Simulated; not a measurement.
# Be2Co2, a composed functional: a self-consistent calculation at fixed positions

Program: an electronic-structure code (development build), plane waves with its own PAW datasets. The cell is strained, with displaced atoms. It was generated, and needn't be a real material.

## Input

Lengths are in Å, energies in eV and positions fractional. Keys for the starting density, mixing and convergence are left out.

```yaml
crystal:
  lattice:
    - [5.188274, -0.037411, -0.082246]
    - [-0.018706, 2.642117, 0.039101]
    - [-0.041123, 0.039101, 2.634185]
  atoms:
    - { symbol: Be, position: [0.988255, 0.959587, 0.994397] }
    - { symbol: Be, position: [0.494721, 0.965652, 0.050308] }
    - { symbol: Co, position: [0.267461, 0.46568, 0.505177] }
    - { symbol: Co, position: [0.735588, 0.542378, 0.550856] }
kpoints:
  mp_grid: { grid: [2, 5, 5], shift: [0, 0, 0] }
magnetization:
  spin_polarized: false
scf:
  occupations: { method: fermi_dirac, width: 0.1008 }
hamiltonian:
  pseudopotentials: { kind: paw }
  xc: { preset: r2scan0, exx: 0.216 }
basis:
  ecutwfc: 500
```

## Result

The hybrid ran on the mesh above. Its free energy and density were then corrected to a 4×7×7 mesh, by adding the change that an r2SCAN run showed between the two meshes.

- Free energy: -10443.9589 eV per cell, -2610.9897 eV per atom (its zero depends on the PAW datasets)
- Valence electrons: 38
- k-points at the start of the run: 26
- Spin: not polarised

Electrons near each atom are the smooth valence density's integral over a sphere (radii in Å: Be 1.31, Co 1.39). The spheres may overlap, only waves up to 11 Å⁻¹ are summed, and the values aren't ionic charges.

| Atom | Electrons |
|---|---|
| Be 1 | 2.41 |
| Be 2 | 2.73 |
| Co 3 | 17.15 |
| Co 4 | 17.22 |

Long-wave Fourier components of the smooth valence density, as its integral over the cell times exp(-iG·r), in electrons:

| h k l | d, Å | Re | Im |
|---|---|---|---|
| 1 0 0 | 5.186 | -3.07 | 0.09 |
| 0 1 0 | 2.641 | -22.1 | 0.82 |
| 0 0 1 | 2.632 | -22.1 | 3.96 |
| 2 0 0 | 2.593 | -22.0 | 0.55 |
| 1 0 -1 | 2.377 | 5.24 | 0.78 |
| 1 -1 0 | 2.366 | 7.34 | 0.12 |
| 1 1 0 | 2.341 | -3.08 | 0.13 |
| 1 0 1 | 2.318 | -0.93 | 0.28 |
| 0 1 1 | 1.892 | 16.5 | -3.37 |
| 2 0 -1 | 1.877 | 16.7 | 2.65 |
| 2 -1 0 | 1.863 | 16.2 | 0.10 |
| 2 1 0 | 1.838 | 17.6 | -0.78 |
| 0 1 -1 | 1.838 | 17.4 | 2.64 |
| 2 0 1 | 1.819 | 17.1 | -3.38 |

This state isn't known to be the ground state.
